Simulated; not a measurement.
# SmCu, PBE +U with spin-orbit coupling: a self-consistent calculation at fixed positions

Program: an electronic-structure code (development build), plane waves with its own PAW datasets. The cell is a known structure type with other elements put in, then strained and with its atoms displaced. It was generated, and needn't be a real material.

## Input

Lengths are in Å, energies in eV and positions fractional. Keys for the starting density, mixing and convergence are left out.

```yaml
crystal:
  lattice:
    - [3.424383, 0.009001, -0.001909]
    - [0.009001, 3.467263, -0.009054]
    - [-0.001909, -0.009054, 3.436978]
  atoms:
    - { symbol: Sm, position: [0.003643, 0.989931, 0.00528], spin: 5, spin_axis: [-0.00056, -0.00263, 1.0] }
    - { symbol: Cu, position: [0.489163, 0.492896, 0.499184], spin: 1, spin_axis: [-0.00056, -0.00263, 1.0] }
kpoints:
  mp_grid: { grid: [5, 5, 5], shift: [0.0, 0.0, 0.5] }
magnetization:
  noncollinear: true
  spin_orbit: true
scf:
  occupations: { method: fermi_dirac, width: 0.0177 }
hamiltonian:
  pseudopotentials: { kind: paw_fr }
  xc: pbe
  hubbard:
    sites:
      - { species: Cu, l: d, u_eff: 6.12 }
      - { species: Sm, l: f, u_eff: 2.13 }
    projectors: all-electron-ortho-atomic
basis:
  ecutwfc: 420
```

## Result

- Free energy: -14877.5426 eV per cell, -7438.7713 eV per atom (its zero depends on the PAW datasets)
- Energy extrapolated to zero smearing: -14877.5414 eV per cell
- Valence electrons: 35
- k-points at the start of the run: 125
- Spin: spinor wavefunctions
- Total spin moment of the cell: about (0.0, 0.1, 6.0) μB

Electrons near each atom are the smooth valence density's integral over a sphere (radii in Å: Sm 1.40, Cu 1.40). The spheres may overlap, only waves up to 11 Å⁻¹ are summed, and the values aren't ionic charges. The spin moments are the program's own, under a smooth weight round each atom that overlaps its neighbours', so an atom can show some of a neighbour's spin and they needn't add up to the total.

| Atom | Electrons | Spin moment (x, y, z), μB |
|---|---|---|
| Sm 1 | 13.84 | 0.02, 0.05, 5.33 |
| Cu 2 | 18.60 | 0.00, 0.00, 0.07 |

Eigenvalues of the Hubbard occupation matrices (spin and orbital together):

- Sm 1 4f: 0.00 0.00 0.00 0.00 0.00 0.00 0.00 0.02 0.76 0.97 0.98 0.99 0.99 0.99
- Cu 2 3d: 0.98 0.98 0.98 0.98 0.98 0.98 0.98 0.98 0.98 0.98

Long-wave Fourier components of the smooth valence density, as its integral over the cell times exp(-iG·r), in electrons:

| h k l | d, Å | Re | Im |
|---|---|---|---|
| 0 1 0 | 3.467 | -5.63 | -0.07 |
| 0 0 1 | 3.437 | -5.68 | -0.41 |
| 1 0 0 | 3.424 | -5.62 | -1.28 |
| 0 1 -1 | 2.447 | 20.1 | 1.19 |
| 1 1 0 | 2.443 | 20.0 | 1.76 |
| 0 1 1 | 2.434 | 20.0 | 0.86 |
| 1 -1 0 | 2.430 | 20.0 | -0.29 |
| 1 0 -1 | 2.427 | 20.0 | 0.89 |
| 1 0 1 | 2.425 | 19.9 | 0.57 |
| 1 1 -1 | 1.995 | -6.03 | -0.83 |
| 1 -1 1 | 1.987 | -6.12 | -0.94 |
| 1 1 1 | 1.987 | -6.01 | -1.29 |
| 1 -1 -1 | 1.982 | -6.09 | -0.48 |
| 0 2 0 | 1.734 | 13.8 | 1.38 |

A later search on this cell and these settings reached a lower state, so the state above isn't the ground state. An open f shell has many self-consistent states, and a run often ends in a higher one.
